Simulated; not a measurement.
# Sb9Se8I7, a composed functional: a self-consistent calculation at fixed positions

Program: an electronic-structure code (development build), plane waves with its own PAW datasets. The cell is a crystal's, with a point defect. It was generated, and needn't be a real material.

## Input

Lengths are in Å, energies in eV and positions fractional. Keys for the starting density, mixing and convergence are left out.

```yaml
crystal:
  lattice:
    - [8.763708, 0.004636, 0.053938]
    - [0.004399, 8.399421, -0.05997]
    - [0.064567, -0.075649, 10.307441]
  atoms:
    - { symbol: Sb, position: [0.114823, 0.127275, 0.118326] }
    - { symbol: Sb, position: [0.131456, 0.628825, 0.147468] }
    - { symbol: Sb, position: [0.386134, 0.37141, 0.624728] }
    - { symbol: Sb, position: [0.357309, 0.882405, 0.62442] }
    - { symbol: Sb, position: [0.62073, 0.121025, 0.373111] }
    - { symbol: Sb, position: [0.609491, 0.627987, 0.388113] }
    - { symbol: Sb, position: [0.888862, 0.400338, 0.853624] }
    - { symbol: Sb, position: [0.864049, 0.862337, 0.886731] }
    - { symbol: Se, position: [0.82212, 0.106556, 0.058345] }
    - { symbol: Se, position: [0.831419, 0.618829, 0.0722] }
    - { symbol: Se, position: [0.659598, 0.376468, 0.559613] }
    - { symbol: Se, position: [0.66475, 0.863502, 0.5429] }
    - { symbol: Se, position: [0.317433, 0.09552, 0.419247] }
    - { symbol: Se, position: [0.346784, 0.622413, 0.471233] }
    - { symbol: Se, position: [0.176983, 0.37601, 0.957984] }
    - { symbol: Se, position: [0.15824, 0.892835, 0.966355] }
    - { symbol: I, position: [0.532316, 0.133687, 0.83315] }
    - { symbol: Sb, position: [0.499326, 0.620732, 0.820636] }
    - { symbol: I, position: [0.99056, 0.387637, 0.325691] }
    - { symbol: I, position: [0.994097, 0.890145, 0.333266] }
    - { symbol: I, position: [0.034244, 0.137472, 0.671666] }
    - { symbol: I, position: [0.002261, 0.619395, 0.66398] }
    - { symbol: I, position: [0.476153, 0.38008, 0.183396] }
    - { symbol: I, position: [0.483168, 0.876999, 0.163508] }
kpoints:
  mp_grid: { grid: [2, 2, 2], shift: [0.5, 0.5, 0.5] }
magnetization:
  spin_polarized: false
scf:
  occupations: { method: fermi_dirac, width: 0.1496 }
  lower_state_search: "off"
hamiltonian:
  pseudopotentials: { kind: paw }
  xc: { exchange: { b88: 0.39, slater: 0.61 }, correlation: pbesol }
total_charge: -2
basis:
  ecutwfc: 420
```

## Result

- Free energy: -152398.2562 eV per cell, -6349.9273 eV per atom (its zero depends on the PAW datasets)
- Energy extrapolated to zero smearing: -152398.0468 eV per cell
- Valence electrons: 384
- k-points at the start of the run: 4
- Spin: not polarised

Electrons near each atom are the smooth valence density's integral over a sphere (radii in Å: Sb 1.40, Se 1.40, I 1.40). The spheres may overlap, only waves up to 11 Å⁻¹ are summed, and the values aren't ionic charges.

| Atom | Electrons |
|---|---|
| Sb 1 | 13.06 |
| Sb 2 | 12.87 |
| Sb 3 | 13.07 |
| Sb 4 | 12.92 |
| Sb 5 | 12.91 |
| Sb 6 | 13.10 |
| Sb 7 | 12.87 |
| Sb 8 | 12.91 |
| Se 9 | 14.92 |
| Se 10 | 14.85 |
| Se 11 | 15.00 |
| Se 12 | 14.97 |
| Se 13 | 14.89 |
| Se 14 | 15.14 |
| Se 15 | 14.90 |
| Se 16 | 15.01 |
| I 17 | 15.03 |
| Sb 18 | 12.94 |
| I 19 | 15.07 |
| I 20 | 15.07 |
| I 21 | 15.06 |
| I 22 | 15.07 |
| I 23 | 15.07 |
| I 24 | 15.05 |

Long-wave Fourier components of the smooth valence density, as its integral over the cell times exp(-iG·r), in electrons:

| h k l | d, Å | Re | Im |
|---|---|---|---|
| 0 0 1 | 10.306 | -4.47 | -7.25 |
| 1 0 0 | 8.763 | -0.16 | -4.47 |
| 0 1 0 | 8.399 | 0.70 | 1.26 |
| 1 0 1 | 6.717 | 47.2 | -0.06 |
| 1 0 -1 | 6.636 | 54.1 | 1.78 |
| 0 1 -1 | 6.557 | 2.63 | 3.30 |
| 0 1 1 | 6.465 | 9.41 | -10.9 |
| 1 1 0 | 6.067 | -2.33 | -2.32 |
| 1 -1 0 | 6.060 | 4.15 | -2.68 |
| 1 -1 1 | 5.268 | 1.69 | 0.46 |
| 1 1 -1 | 5.233 | -6.36 | 8.81 |
| 1 1 1 | 5.224 | -3.86 | 9.46 |
| 1 -1 -1 | 5.181 | 0.30 | 2.36 |
| 0 0 2 | 5.153 | 23.3 | -9.24 |

This state isn't known to be the ground state.
